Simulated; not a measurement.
# HgGeCu2Se4, HSE06: a self-consistent calculation at fixed positions

Program: an electronic-structure code (development build), plane waves with its own PAW datasets. The cell is a known structure type with other elements put in, then strained and with its atoms displaced. It was generated, and needn't be a real material.

## Input

Lengths are in Å, energies in eV and positions fractional. Keys for the starting density, mixing and convergence are left out.

```yaml
crystal:
  lattice:
    - [-0.012529, 5.637378, 0.001962]
    - [5.673584, -0.012529, 0.004296]
    - [2.826347, 2.810515, -5.497158]
  atoms:
    - { symbol: Hg, position: [0.976796, 0.913728, 0.011692] }
    - { symbol: Ge, position: [0.478833, 0.488948, 0.050357] }
    - { symbol: Cu, position: [0.286935, 0.728308, 0.468864] }
    - { symbol: Cu, position: [0.776614, 0.302823, 0.446656] }
    - { symbol: Se, position: [0.597291, 0.635377, 0.238056] }
    - { symbol: Se, position: [0.391421, 0.900644, 0.750748] }
    - { symbol: Se, position: [0.20517, 0.168695, 0.22567] }
    - { symbol: Se, position: [0.794859, 0.443667, 0.764343] }
kpoints:
  mp_grid: { grid: [2, 2, 2], shift: [0, 0, 0] }
magnetization:
  spin_polarized: false
scf:
  occupations: { method: methfessel_paxton, width: 0.0659 }
hamiltonian:
  pseudopotentials: { kind: paw }
  xc: hse06
basis:
  ecutwfc: 420
```

## Result

The hybrid ran on the mesh above. Its free energy and density were then corrected to a 4×4×3 mesh, by adding the change that a PBE run showed between the two meshes.

- Free energy: -53239.9818 eV per cell, -6654.9977 eV per atom (its zero depends on the PAW datasets)
- Valence electrons: 136
- k-points at the start of the run: 8
- Spin: not polarised

Electrons near each atom are the smooth valence density's integral over a sphere (radii in Å: Hg 1.40, Ge 1.40, Cu 1.40, Se 1.40). The spheres may overlap, only waves up to 11 Å⁻¹ are summed, and the values aren't ionic charges.

| Atom | Electrons |
|---|---|
| Hg 1 | 18.97 |
| Ge 2 | 14.22 |
| Cu 3 | 18.78 |
| Cu 4 | 18.47 |
| Se 5 | 16.14 |
| Se 6 | 15.27 |
| Se 7 | 15.59 |
| Se 8 | 15.27 |

Long-wave Fourier components of the smooth valence density, as its integral over the cell times exp(-iG·r), in electrons:

| h k l | d, Å | Re | Im |
|---|---|---|---|
| 0 0 1 | 5.500 | -0.35 | -13.8 |
| 0 1 0 | 5.045 | -9.65 | 10.0 |
| 0 1 1 | 5.039 | 3.14 | 10.5 |
| 1 0 0 | 5.018 | -10.7 | 0.26 |
| 1 0 1 | 5.016 | -1.35 | 3.87 |
| 1 -1 0 | 4.008 | -1.89 | -12.8 |
| 1 1 1 | 3.990 | -6.85 | 10.0 |
| 1 -1 1 | 3.240 | 61.4 | -45.1 |
| 1 -1 -1 | 3.238 | 41.2 | 28.1 |
| 1 1 0 | 3.232 | 39.2 | -40.2 |
| 1 1 2 | 3.227 | 56.3 | 53.1 |
| 0 1 -1 | 3.082 | 13.0 | -1.21 |
| 0 1 2 | 3.078 | 3.34 | 4.87 |
| 1 0 -1 | 3.075 | 10.6 | -1.69 |

This state isn't known to be the ground state.
